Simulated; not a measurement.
# CdSe, r2SCAN: a self-consistent calculation at fixed positions

Program: an electronic-structure code (development build), plane waves with its own PAW datasets. The cell is a known structure type with other elements put in, then strained and with its atoms displaced. It was generated, and needn't be a real material.

## Input

Lengths are in Å, energies in eV and positions fractional. Keys for the starting density, mixing and convergence are left out.

```yaml
crystal:
  lattice:
    - [0.014697, 2.94317, 2.991859]
    - [3.153092, -0.068013, 3.074568]
    - [3.06858, 2.941368, 0.016498]
  atoms:
    - { symbol: Cd, position: [0.945289, 0.055091, 0.037387] }
    - { symbol: Se, position: [0.255455, 0.297451, 0.257527] }
kpoints:
  mp_grid: { grid: [5, 5, 5], shift: [0.0, 0.0, 0.5] }
magnetization:
  spin_polarized: false
scf:
  occupations: { method: fermi_dirac }
  lower_state_search: "off"
hamiltonian:
  pseudopotentials: { kind: paw }
  xc: r2scan
basis:
  ecutwfc: 500
```

## Result

- Free energy: -13747.6240 eV per cell, -6873.8120 eV per atom (its zero depends on the PAW datasets)
- Energy extrapolated to zero smearing: -13747.6240 eV per cell
- Valence electrons: 36
- k-points at the start of the run: 63
- Spin: not polarised

Electrons near each atom are the smooth valence density's integral over a sphere (radii in Å: Cd 1.40, Se 1.40). The spheres may overlap, only waves up to 11 Å⁻¹ are summed, and the values aren't ionic charges.

| Atom | Electrons |
|---|---|
| Cd 1 | 18.77 |
| Se 2 | 15.18 |

Long-wave Fourier components of the smooth valence density, as its integral over the cell times exp(-iG·r), in electrons:

| h k l | d, Å | Re | Im |
|---|---|---|---|
| 0 1 0 | 3.593 | 10.5 | -16.7 |
| 1 1 1 | 3.486 | 18.7 | 7.65 |
| 1 0 0 | 3.466 | 13.4 | -6.99 |
| 0 0 1 | 3.465 | 13.7 | -15.3 |
| 0 1 1 | 3.102 | 0.98 | -3.78 |
| 1 1 0 | 3.023 | 3.16 | 3.55 |
| 1 0 1 | 2.975 | 2.50 | 2.35 |
| 1 2 1 | 2.200 | 15.3 | -11.0 |
| 1 -1 0 | 2.172 | 16.0 | 8.71 |
| 0 1 -1 | 2.144 | 18.0 | -3.17 |
| 1 0 -1 | 2.131 | 16.6 | 5.61 |
| 1 1 2 | 2.123 | 16.4 | -7.94 |
| 2 1 1 | 2.098 | 17.2 | -2.19 |
| 0 2 1 | 1.891 | 9.53 | -1.07 |

This state isn't known to be the ground state.
